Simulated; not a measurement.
# Au2Pb4, r2SCAN0: a self-consistent calculation at fixed positions

Program: an electronic-structure code (development build), plane waves with its own PAW datasets. The cell is strained, with displaced atoms. It was generated, and needn't be a real material.

## Input

Lengths are in Å, energies in eV and positions fractional. Keys for the starting density, mixing and convergence are left out.

```yaml
crystal:
  lattice:
    - [-0.002073, 0.008761, 5.621827]
    - [3.6424, -3.627901, 2.803898]
    - [3.633974, 3.617402, -2.806582]
  atoms:
    - { symbol: Au, position: [0.246853, 0.008963, 0.009498] }
    - { symbol: Au, position: [0.748246, 0.014173, 0.982573] }
    - { symbol: Pb, position: [0.666643, 0.526171, 0.847855] }
    - { symbol: Pb, position: [0.16503, 0.153849, 0.493842] }
    - { symbol: Pb, position: [0.330353, 0.502516, 0.174143] }
    - { symbol: Pb, position: [0.817623, 0.84529, 0.495787] }
kpoints:
  mp_grid: { grid: [3, 2, 2], shift: [0, 0, 0] }
magnetization:
  spin_polarized: false
scf:
  occupations: { method: fermi_dirac }
hamiltonian:
  pseudopotentials: { kind: paw }
  xc: r2scan0
basis:
  ecutwfc: 500
```

## Result

The hybrid ran on the mesh above. Its free energy and density were then corrected to a 4×4×4 mesh, by adding the change that an r2SCAN run showed between the two meshes.

- Free energy: -73994.4579 eV per cell, -12332.4096 eV per atom (its zero depends on the PAW datasets)
- Valence electrons: 94
- k-points at the start of the run: 8
- Spin: not polarised

Electrons near each atom are the smooth valence density's integral over a sphere (radii in Å: Au 1.40, Pb 1.40). The spheres may overlap, only waves up to 11 Å⁻¹ are summed, and the values aren't ionic charges.

| Atom | Electrons |
|---|---|
| Au 1 | 17.96 |
| Au 2 | 17.96 |
| Pb 3 | 12.00 |
| Pb 4 | 12.01 |
| Pb 5 | 11.99 |
| Pb 6 | 12.00 |

Long-wave Fourier components of the smooth valence density, as its integral over the cell times exp(-iG·r), in electrons:

| h k l | d, Å | Re | Im |
|---|---|---|---|
| 0 1 0 | 5.145 | 22.5 | -0.32 |
| 0 0 1 | 5.130 | 21.2 | -0.70 |
| 1 0 0 | 4.450 | -0.51 | 0.42 |
| 1 0 -1 | 4.450 | 3.32 | 0.55 |
| 1 1 0 | 4.447 | -0.28 | -1.28 |
| 1 1 -1 | 4.437 | 1.61 | 0.11 |
| 0 1 1 | 3.638 | 6.76 | -0.02 |
| 0 1 -1 | 3.627 | 8.87 | -2.16 |
| 1 -1 -1 | 2.820 | -18.1 | -1.16 |
| 1 -1 0 | 2.817 | 21.3 | 1.46 |
| 1 2 0 | 2.815 | -18.0 | -0.08 |
| 1 1 1 | 2.813 | 18.7 | -1.44 |
| 1 0 1 | 2.812 | -22.2 | 0.19 |
| 1 0 -2 | 2.812 | 23.9 | 1.85 |

This state isn't known to be the ground state.
